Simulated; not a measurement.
# Ir6P6Ca2, PBEsol: a self-consistent calculation at fixed positions

Program: an electronic-structure code (development build), plane waves with its own PAW datasets. The cell is a crystal's, with a point defect. It was generated, and needn't be a real material.

## Input

Lengths are in Å, energies in eV and positions fractional. Keys for the starting density, mixing and convergence are left out.

```yaml
crystal:
  lattice:
    - [6.726681, 0.037265, -0.030615]
    - [-3.331068, 5.796741, 0.000356]
    - [-0.032565, -0.018364, 7.116288]
  atoms:
    - { symbol: Ir, position: [0.134328, 0.019088, 0.168582] }
    - { symbol: Ir, position: [0.035441, 0.154204, 0.819548] }
    - { symbol: Ir, position: [0.884458, 0.867351, 0.487683] }
    - { symbol: Ir, position: [0.493249, 0.998896, 0.669477] }
    - { symbol: Ir, position: [0.006906, 0.513299, 0.314569] }
    - { symbol: Ir, position: [0.462772, 0.448845, 0.010307] }
    - { symbol: P, position: [0.209591, 0.858958, 0.469839] }
    - { symbol: P, position: [0.127976, 0.305211, 0.113471] }
    - { symbol: P, position: [0.70604, 0.759487, 0.73694] }
    - { symbol: P, position: [0.840369, 0.199441, 0.516841] }
    - { symbol: P, position: [0.339371, 0.136149, 0.889952] }
    - { symbol: P, position: [0.755716, 0.61533, 0.248184] }
    - { symbol: Ca, position: [0.035938, 0.624489, 0.786446] }
    - { symbol: Ca, position: [0.439743, 0.414201, 0.494396] }
kpoints:
  mp_grid: { grid: [3, 3, 3], shift: [0.5, 0.0, 0.0] }
magnetization:
  spin_polarized: false
scf:
  occupations: { method: fermi_dirac }
  lower_state_search: "off"
hamiltonian:
  pseudopotentials: { kind: paw }
  xc: pbesol
basis:
  ecutwfc: 420
```

## Result

- Free energy: -78825.5061 eV per cell, -5630.3933 eV per atom (its zero depends on the PAW datasets)
- Energy extrapolated to zero smearing: -78825.4044 eV per cell
- Valence electrons: 152
- k-points at the start of the run: 14
- Spin: not polarised

Electrons near each atom are the smooth valence density's integral over a sphere (radii in Å: Ir 1.40, P 1.39, Ca 1.40). The spheres may overlap, only waves up to 11 Å⁻¹ are summed, and the values aren't ionic charges.

| Atom | Electrons |
|---|---|
| Ir 1 | 16.46 |
| Ir 2 | 16.28 |
| Ir 3 | 16.70 |
| Ir 4 | 16.25 |
| Ir 5 | 16.32 |
| Ir 6 | 16.53 |
| P 7 | 5.45 |
| P 8 | 6.33 |
| P 9 | 5.14 |
| P 10 | 4.90 |
| P 11 | 6.06 |
| P 12 | 5.29 |
| Ca 13 | 8.52 |
| Ca 14 | 8.54 |

Long-wave Fourier components of the smooth valence density, as its integral over the cell times exp(-iG·r), in electrons:

| h k l | d, Å | Re | Im |
|---|---|---|---|
| 0 0 1 | 7.116 | -8.32 | 5.40 |
| 1 0 0 | 5.851 | 23.7 | -13.0 |
| 0 1 0 | 5.815 | 8.20 | -5.53 |
| 1 -1 0 | 5.795 | 26.7 | -11.3 |
| 1 0 -1 | 4.543 | -0.91 | -2.84 |
| 0 1 -1 | 4.514 | -14.0 | -37.2 |
| 1 -1 -1 | 4.505 | 30.0 | 7.01 |
| 1 0 1 | 4.496 | -9.75 | -34.4 |
| 0 1 1 | 4.492 | -5.99 | -0.10 |
| 1 -1 1 | 4.482 | 4.61 | -6.24 |
| 0 0 2 | 3.558 | -3.47 | 0.86 |
| 1 1 0 | 3.375 | -5.49 | 3.70 |
| 2 -1 0 | 3.363 | -7.67 | 1.77 |
| 1 -2 0 | 3.343 | -5.00 | 7.90 |

This state isn't known to be the ground state.
